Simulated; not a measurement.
# Hg4Cl4S4Cu4, PBE: a self-consistent calculation at fixed positions

Program: an electronic-structure code (development build), plane waves with its own PAW datasets. The cell is a known structure type with other elements put in, then strained and with its atoms displaced. It was generated, and needn't be a real material.

## Input

Lengths are in Å, energies in eV and positions fractional. Keys for the starting density, mixing and convergence are left out.

```yaml
crystal:
  lattice:
    - [10.117661, 0.019351, -0.03719]
    - [0.017756, 8.880287, -0.05294]
    - [-0.015375, -0.023853, 4.036819]
  atoms:
    - { symbol: Hg, position: [0.242697, 0.209677, 0.444691] }
    - { symbol: Hg, position: [0.75844, 0.80936, 0.517031] }
    - { symbol: Cl, position: [0.264995, 0.973081, 0.020596] }
    - { symbol: Cl, position: [0.742941, 0.010411, 0.049243] }
    - { symbol: Hg, position: [0.492355, 0.489997, 0.509181] }
    - { symbol: Hg, position: [0.995412, 0.511739, 0.480839] }
    - { symbol: S, position: [0.489114, 0.226625, 0.489537] }
    - { symbol: S, position: [0.517314, 0.778522, 0.49733] }
    - { symbol: S, position: [0.983255, 0.746446, 0.575577] }
    - { symbol: S, position: [0.998372, 0.242146, 0.533527] }
    - { symbol: Cl, position: [0.257954, 0.550507, 0.03429] }
    - { symbol: Cl, position: [0.735935, 0.478366, 0.032671] }
    - { symbol: Cu, position: [0.581782, 0.181821, 0.007152] }
    - { symbol: Cu, position: [0.43238, 0.798501, 0.007729] }
    - { symbol: Cu, position: [0.071468, 0.784336, 0.995002] }
    - { symbol: Cu, position: [0.926654, 0.224609, 0.017568] }
kpoints:
  mp_grid: { grid: [2, 2, 5], shift: [0.0, 0.5, 0.0] }
magnetization:
  spin_polarized: false
scf:
  occupations: { method: fermi_dirac }
  lower_state_search: "off"
hamiltonian:
  pseudopotentials: { kind: paw }
  xc: pbe
basis:
  ecutwfc: 420
```

## Result

- Free energy: -89684.4418 eV per cell, -5605.2776 eV per atom (its zero depends on the PAW datasets)
- Energy extrapolated to zero smearing: -89684.4359 eV per cell
- Valence electrons: 208
- k-points at the start of the run: 10
- Spin: not polarised

Electrons near each atom are the smooth valence density's integral over a sphere (radii in Å: Hg 1.40, Cl 1.28, S 1.32, Cu 1.40). The spheres may overlap, only waves up to 11 Å⁻¹ are summed, and the values aren't ionic charges.

| Atom | Electrons |
|---|---|
| Hg 1 | 18.50 |
| Hg 2 | 18.64 |
| Cl 3 | 6.23 |
| Cl 4 | 6.27 |
| Hg 5 | 18.54 |
| Hg 6 | 18.82 |
| S 7 | 5.48 |
| S 8 | 5.46 |
| S 9 | 6.07 |
| S 10 | 5.57 |
| Cl 11 | 6.14 |
| Cl 12 | 6.14 |
| Cu 13 | 18.62 |
| Cu 14 | 18.70 |
| Cu 15 | 18.72 |
| Cu 16 | 18.64 |

Long-wave Fourier components of the smooth valence density, as the integral over the cell of the density times exp(-iG·r), in electrons:

| h k l | d, Å | Re | Im |
|---|---|---|---|
| 1 0 0 | 10.117 | 0.28 | 2.16 |
| 0 1 0 | 8.880 | -3.89 | 1.97 |
| 1 1 0 | 6.687 | -7.19 | 4.21 |
| 1 -1 0 | 6.661 | -5.41 | 2.26 |
| 2 0 0 | 5.059 | 36.8 | 2.02 |
| 0 2 0 | 4.440 | -46.2 | 0.44 |
| 2 1 0 | 4.403 | -30.7 | -2.11 |
| 2 -1 0 | 4.388 | -27.0 | -6.21 |
| 1 2 0 | 4.071 | -13.2 | 0.98 |
| 1 -2 0 | 4.060 | -4.03 | 3.08 |
| 0 0 1 | 4.037 | 9.40 | -9.07 |
| 1 0 -1 | 3.759 | 2.85 | -0.17 |
| 1 0 1 | 3.740 | -6.70 | 0.69 |
| 0 1 -1 | 3.691 | 44.9 | 2.39 |

This state isn't known to be the ground state.
